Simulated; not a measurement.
# GdO2Rb, PBE: a self-consistent calculation at fixed positions

Program: an electronic-structure code (development build), plane waves with its own PAW datasets. The cell is strained, with displaced atoms. It was generated, and needn't be a real material.

## Input

Lengths are in Å, energies in eV and positions fractional. Keys for the starting density, mixing and convergence are left out.

```yaml
crystal:
  lattice:
    - [3.554162, 0.024989, -0.050821]
    - [-1.75544, 3.142296, -0.018742]
    - [-1.863355, 0.945318, 6.471535]
  atoms:
    - { symbol: Gd, position: [0.48889, 0.49331, 0.49818] }
    - { symbol: O, position: [0.188288, 0.747984, 0.652904] }
    - { symbol: O, position: [0.76845, 0.218247, 0.324813] }
    - { symbol: Rb, position: [0.998988, 0.002872, 0.003116] }
kpoints:
  mp_grid: { grid: [6, 6, 3], shift: [0.0, 0.5, 0.5] }
magnetization:
  spin_polarized: true
scf:
  occupations: { method: fermi_dirac, width: 0.0157 }
hamiltonian:
  pseudopotentials: { kind: paw }
  xc: pbe
basis:
  ecutwfc: 420
```

## Result

- Free energy: -13739.7976 eV per cell, -3434.9494 eV per atom (its zero depends on the PAW datasets)
- Energy extrapolated to zero smearing: -13739.7976 eV per cell
- Valence electrons: 39
- k-points at the start of the run: 54
- Spin: collinear
- Total spin moment of the cell: about 7.0 μB

Electrons near each atom are the smooth valence density's integral over a sphere (radii in Å: Gd 1.40, O 0.95, Rb 1.40). The spheres may overlap, only waves up to 11 Å⁻¹ are summed, and the values aren't ionic charges. The spin moments are the program's own, from other spheres that don't overlap.

| Atom | Electrons | Spin moment, μB |
|---|---|---|
| Gd 1 | 15.88 | 6.75 |
| O 2 | 5.67 | 0.01 |
| O 3 | 5.65 | 0.01 |
| Rb 4 | 7.50 | 0.00 |

Long-wave Fourier components of the smooth valence density, as its integral over the cell times exp(-iG·r), in electrons:

| h k l | d, Å | Re | Im |
|---|---|---|---|
| 0 0 1 | 6.457 | -14.2 | -0.76 |
| 0 0 2 | 3.228 | 11.1 | -0.56 |
| 0 1 0 | 3.127 | -5.50 | -0.44 |
| 1 0 0 | 3.055 | -3.97 | -0.39 |
| 1 -1 -1 | 3.045 | -4.49 | -0.06 |
| 1 0 -1 | 2.998 | 5.78 | 0.13 |
| 0 1 1 | 2.974 | 6.36 | -1.04 |
| 1 -1 0 | 2.924 | 5.76 | 0.14 |
| 0 1 -1 | 2.677 | 19.9 | 0.54 |
| 1 -1 -2 | 2.611 | 18.7 | -0.43 |
| 1 0 1 | 2.574 | 18.0 | 1.88 |
| 1 0 -2 | 2.474 | 0.11 | -0.30 |
| 0 1 2 | 2.413 | 0.62 | 0.83 |
| 1 -1 1 | 2.397 | 0.30 | 0.27 |

This state isn't known to be the ground state.
